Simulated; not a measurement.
# NaPdRb2F6, PBE: a self-consistent calculation at fixed positions

Program: an electronic-structure code (development build), plane waves with its own PAW datasets. The cell is a slab in vacuum. It was generated, and needn't be a real material.

## Input

Lengths are in Å, energies in eV and positions fractional. Keys for the starting density, mixing and convergence are left out.

```yaml
crystal:
  lattice:
    - [6.061786, 0.0, 0.0]
    - [-3.162838, -5.146971, 0.0]
    - [0.0, 0.0, 21.76866174]
  atoms:
    - { symbol: Na, position: [0.229851, 0.791652, 0.59019235] }
    - { symbol: Pd, position: [0.898549, 0.137766, 0.47384056] }
    - { symbol: Rb, position: [0.203357, 0.789927, 0.42218774] }
    - { symbol: Rb, position: [0.587225, 0.43534, 0.54488383] }
    - { symbol: F, position: [0.000537, 0.976166, 0.53271154] }
    - { symbol: F, position: [0.592334, 0.989985, 0.52591177] }
    - { symbol: F, position: [0.712604, 0.274339, 0.40980766] }
    - { symbol: F, position: [0.159567, 0.245529, 0.42674168] }
    - { symbol: F, position: [0.059129, 0.425854, 0.53836881] }
    - { symbol: F, position: [0.716077, 0.817351, 0.4220604] }
kpoints:
  mp_grid: { grid: [4, 4, 1], shift: [0.5, 0.5, 0.0] }
magnetization:
  spin_polarized: false
scf:
  occupations: { method: fermi_dirac }
hamiltonian:
  pseudopotentials: { kind: paw }
  xc: pbe
basis:
  ecutwfc: 420
```

## Result

- Free energy: -19845.7483 eV per cell, -1984.5748 eV per atom (its zero depends on the PAW datasets)
- Energy extrapolated to zero smearing: -19845.6737 eV per cell
- Valence electrons: 87
- k-points at the start of the run: 8
- Spin: not polarised

Electrons near each atom are the smooth valence density's integral over a sphere (radii in Å: Na 1.40, Pd 1.40, Rb 1.40, F 0.96). The spheres may overlap, only waves up to 11 Å⁻¹ are summed, and the values aren't ionic charges.

| Atom | Electrons |
|---|---|
| Na 1 | 8.25 |
| Pd 2 | 18.30 |
| Rb 3 | 7.45 |
| Rb 4 | 7.45 |
| F 5 | 6.73 |
| F 6 | 6.73 |
| F 7 | 6.61 |
| F 8 | 6.83 |
| F 9 | 6.70 |
| F 10 | 6.64 |

Long-wave Fourier components of the smooth valence density, as its integral over the cell times exp(-iG·r), in electrons:

| h k l | d, Å | Re | Im |
|---|---|---|---|
| 0 0 1 | 21.769 | -80.2 | -5.94 |
| 0 0 2 | 10.884 | 61.8 | 9.78 |
| 0 0 3 | 7.256 | -37.0 | -10.1 |
| 0 0 4 | 5.442 | 12.5 | 6.57 |
| 1 -1 0 | 5.282 | -6.41 | 16.0 |
| 1 0 0 | 5.165 | 17.2 | 7.04 |
| 0 1 0 | 5.147 | 16.4 | -8.85 |
| 1 -1 1 | 5.133 | 9.23 | -18.8 |
| 1 -1 -1 | 5.133 | 0.72 | -13.6 |
| 1 0 1 | 5.025 | -10.8 | -9.39 |
| 1 0 -1 | 5.025 | -22.3 | -5.50 |
| 0 1 1 | 5.009 | -21.0 | 6.64 |
| 0 1 -1 | 5.009 | -10.3 | 12.1 |
| 1 -1 2 | 4.752 | -9.06 | 21.2 |

This state isn't known to be the ground state.
